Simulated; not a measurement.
# HgSnNi2S4, a composed functional: a self-consistent calculation at fixed positions

Program: an electronic-structure code (development build), plane waves with its own PAW datasets. The cell is a known structure type with other elements put in, then strained and with its atoms displaced. It was generated, and needn't be a real material.

## Input

Lengths are in Å, energies in eV and positions fractional. Keys for the starting density, mixing and convergence are left out.

```yaml
crystal:
  lattice:
    - [0.103989, 5.519046, -0.152166]
    - [5.440049, 0.103989, -0.087616]
    - [2.857283, 2.959598, -5.670842]
  atoms:
    - { symbol: Hg, position: [0.972945, 0.924788, 0.056921] }
    - { symbol: Sn, position: [0.493923, 0.539702, 0.006712] }
    - { symbol: Ni, position: [0.221186, 0.695059, 0.519687] }
    - { symbol: Ni, position: [0.782092, 0.292967, 0.477713] }
    - { symbol: S, position: [0.605213, 0.574688, 0.28128] }
    - { symbol: S, position: [0.420156, 0.861277, 0.707901] }
    - { symbol: S, position: [0.092111, 0.082265, 0.287237] }
    - { symbol: S, position: [0.865626, 0.399797, 0.738038] }
kpoints:
  mp_grid: { grid: [4, 4, 3], shift: [0.0, 0.5, 0.0] }
magnetization:
  spin_polarized: false
scf:
  occupations: { method: fermi_dirac, width: 0.1053 }
  lower_state_search: "off"
hamiltonian:
  pseudopotentials: { kind: paw }
  xc: { exchange: r2scan, correlation: pbe }
basis:
  ecutwfc: 500
```

## Result

- Free energy: -35177.8906 eV per cell, -4397.2363 eV per atom (its zero depends on the PAW datasets)
- Energy extrapolated to zero smearing: -35177.7754 eV per cell
- Valence electrons: 94
- k-points at the start of the run: 24
- Spin: not polarised

Electrons near each atom are the smooth valence density's integral over a sphere (radii in Å: Hg 1.40, Sn 1.40, Ni 1.38, S 1.32). The spheres may overlap, only waves up to 11 Å⁻¹ are summed, and the values aren't ionic charges.

| Atom | Electrons |
|---|---|
| Hg 1 | 18.71 |
| Sn 2 | 12.37 |
| Ni 3 | 17.79 |
| Ni 4 | 17.73 |
| S 5 | 5.77 |
| S 6 | 5.43 |
| S 7 | 5.41 |
| S 8 | 5.58 |

Long-wave Fourier components of the smooth valence density, as its integral over the cell times exp(-iG·r), in electrons:

| h k l | d, Å | Re | Im |
|---|---|---|---|
| 0 0 1 | 5.543 | -8.67 | -6.61 |
| 1 0 1 | 5.043 | 3.02 | -3.74 |
| 0 1 1 | 4.939 | 10.0 | 3.96 |
| 1 0 0 | 4.833 | 10.7 | 3.74 |
| 0 1 0 | 4.824 | -6.43 | 10.3 |
| 1 1 1 | 3.943 | -4.18 | -0.88 |
| 1 -1 0 | 3.800 | -6.32 | -0.63 |
| 1 1 2 | 3.308 | 48.0 | 9.84 |
| 1 -1 1 | 3.158 | 44.0 | -17.9 |
| 1 0 2 | 3.148 | 0.69 | -6.30 |
| 1 1 0 | 3.126 | 44.5 | -3.89 |
| 1 -1 -1 | 3.111 | 49.0 | 12.3 |
| 0 1 2 | 3.099 | 5.19 | -1.04 |
| 0 1 -1 | 3.014 | 12.4 | 11.3 |

This state isn't known to be the ground state.
